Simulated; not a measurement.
# Ni12B4, r2SCAN: a self-consistent calculation at fixed positions

Program: an electronic-structure code (development build), plane waves with its own PAW datasets. The cell is disordered. It was generated, and needn't be a real material.

## Input

Lengths are in Å, energies in eV and positions fractional. Keys for the starting density, mixing and convergence are left out.

```yaml
crystal:
  lattice:
    - [5.057096, 0.583301, -0.221383]
    - [0.327966, 5.418056, -0.079644]
    - [0.834944, -0.455005, 6.202658]
  atoms:
    - { symbol: Ni, position: [0.262112, 0.308123, 0.209065] }
    - { symbol: Ni, position: [0.115947, 0.745733, 0.356182] }
    - { symbol: Ni, position: [0.13432, 0.11731, 0.547556] }
    - { symbol: Ni, position: [0.175854, 0.03495, 0.929483] }
    - { symbol: Ni, position: [0.603001, 0.983948, 0.036273] }
    - { symbol: Ni, position: [0.573752, 0.789645, 0.35037] }
    - { symbol: Ni, position: [0.854242, 0.487092, 0.507457] }
    - { symbol: Ni, position: [0.554799, 0.133346, 0.701145] }
    - { symbol: Ni, position: [0.399733, 0.491508, 0.546889] }
    - { symbol: Ni, position: [0.095819, 0.431629, 0.825372] }
    - { symbol: Ni, position: [0.357603, 0.645644, 0.028647] }
    - { symbol: Ni, position: [0.906816, 0.820775, 0.741708] }
    - { symbol: B, position: [0.870482, 0.510051, 0.122492] }
    - { symbol: B, position: [0.511011, 0.768894, 0.748981] }
    - { symbol: B, position: [0.68486, 0.46282, 0.829021] }
    - { symbol: B, position: [0.706157, 0.26818, 0.234886] }
kpoints:
  mp_grid: { grid: [4, 4, 3], shift: [0.5, 0.0, 0.5] }
magnetization:
  spin_polarized: false
scf:
  occupations: { method: fermi_dirac }
  lower_state_search: "off"
hamiltonian:
  pseudopotentials: { kind: paw }
  xc: r2scan
basis:
  ecutwfc: 500
```

## Result

- Free energy: -70762.9982 eV per cell, -4422.6874 eV per atom (its zero depends on the PAW datasets)
- Energy extrapolated to zero smearing: -70762.7033 eV per cell
- Valence electrons: 228
- k-points at the start of the run: 24
- Spin: not polarised

Electrons near each atom are the smooth valence density's integral over a sphere (radii in Å: Ni 1.38, B 1.15). The spheres may overlap, only waves up to 11 Å⁻¹ are summed, and the values aren't ionic charges.

| Atom | Electrons |
|---|---|
| Ni 1 | 17.92 |
| Ni 2 | 17.91 |
| Ni 3 | 17.85 |
| Ni 4 | 17.99 |
| Ni 5 | 18.09 |
| Ni 6 | 17.79 |
| Ni 7 | 18.19 |
| Ni 8 | 18.04 |
| Ni 9 | 18.15 |
| Ni 10 | 18.31 |
| Ni 11 | 18.20 |
| Ni 12 | 18.14 |
| B 13 | 2.72 |
| B 14 | 3.02 |
| B 15 | 2.86 |
| B 16 | 2.57 |

Long-wave Fourier components of the smooth valence density, as the integral over the cell of the density times exp(-iG·r), in electrons:

| h k l | d, Å | Re | Im |
|---|---|---|---|
| 0 0 1 | 6.226 | -11.9 | 16.2 |
| 0 1 0 | 5.321 | -1.91 | 10.2 |
| 1 0 0 | 4.994 | -2.49 | -34.4 |
| 0 1 -1 | 4.249 | 6.01 | -9.72 |
| 1 0 1 | 4.093 | -22.2 | 4.53 |
| 1 1 0 | 4.026 | -26.3 | 8.48 |
| 0 1 1 | 3.868 | 39.2 | 9.23 |
| 1 0 -1 | 3.724 | -1.00 | -30.4 |
| 1 1 1 | 3.390 | -17.2 | 5.11 |
| 1 1 -1 | 3.372 | 5.49 | 10.3 |
| 1 -1 0 | 3.349 | 8.76 | 12.3 |
| 1 -1 1 | 3.115 | 2.44 | 24.5 |
| 0 0 2 | 3.113 | 14.7 | 4.13 |
| 1 -1 -1 | 2.808 | -28.2 | 20.2 |

This state isn't known to be the ground state. Spin polarisation was switched off, and a magnetic state may lie much lower.
